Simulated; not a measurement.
# Tl3AsS3, PBE: a self-consistent calculation at fixed positions

Program: an electronic-structure code (development build), plane waves with its own PAW datasets. The cell matches entry 9011432 of the Crystallography Open Database, at 0.972 times its volume per atom.

## Input

Lengths are in Å, energies in eV and positions fractional. Keys for the starting density, mixing and convergence are left out.

```yaml
crystal:
  lattice:
    - [5.939604, 0.0, 0.0]
    - [-1.624217, 5.71321, 0.0]
    - [-1.624217, -2.150329, 5.293099]
  atoms:
    - { symbol: Tl, position: [0.9957, 0.9957, 0.6088] }
    - { symbol: Tl, position: [0.6088, 0.9957, 0.9957] }
    - { symbol: Tl, position: [0.9957, 0.6088, 0.9957] }
    - { symbol: As, position: [0.4458, 0.4458, 0.4458] }
    - { symbol: S, position: [0.431, 0.431, 0.067] }
    - { symbol: S, position: [0.067, 0.431, 0.431] }
    - { symbol: S, position: [0.431, 0.067, 0.431] }
kpoints:
  mp_grid: { grid: [4, 4, 4], shift: [0.0, 0.0, 0.0] }
magnetization:
  spin_polarized: false
scf:
  occupations: { method: gaussian, width: 0.0277 }
  lower_state_search: "off"
hamiltonian:
  pseudopotentials: { kind: paw }
  xc: pbe
basis:
  ecutwfc: 420
```

## Result

- Free energy: -41896.7500 eV per cell, -5985.2500 eV per atom (its zero depends on the PAW datasets)
- Energy extrapolated to zero smearing: -41896.7500 eV per cell
- Valence electrons: 72
- k-points at the start of the run: 13
- Spin: not polarised

Electrons near each atom are the smooth valence density's integral over a sphere (radii in Å: Tl 1.40, As 1.40, S 1.32). The spheres may overlap, only waves up to 11 Å⁻¹ are summed, and the values aren't ionic charges.

| Atom | Electrons |
|---|---|
| Tl 1 | 11.18 |
| Tl 2 | 11.18 |
| Tl 3 | 11.18 |
| As 4 | 14.35 |
| S 5 | 5.34 |
| S 6 | 5.34 |
| S 7 | 5.34 |

Long-wave Fourier components of the smooth valence density, as its integral over the cell times exp(-iG·r), in electrons:

| h k l | d, Å | Re | Im |
|---|---|---|---|
| 0 1 0 | 5.293 | -3.73 | -3.00 |
| 1 0 0 | 5.293 | -3.73 | -3.00 |
| 0 0 1 | 5.293 | -3.73 | -3.00 |
| 1 -1 0 | 4.739 | 6.01 | 0.00 |
| 0 1 -1 | 4.739 | 6.01 | 0.00 |
| 1 0 -1 | 4.739 | 6.01 | 0.00 |
| 1 1 -1 | 3.531 | -21.7 | 1.61 |
| 1 -1 1 | 3.531 | -21.7 | 1.61 |
| 1 -1 -1 | 3.531 | -21.7 | -1.61 |
| 0 1 1 | 3.190 | -0.32 | 17.9 |
| 1 1 0 | 3.190 | -0.32 | 17.9 |
| 1 0 1 | 3.190 | -0.32 | 17.9 |
| 0 2 -1 | 2.832 | -8.43 | -10.1 |
| 1 -2 0 | 2.832 | -8.43 | 10.1 |

This state isn't known to be the ground state.
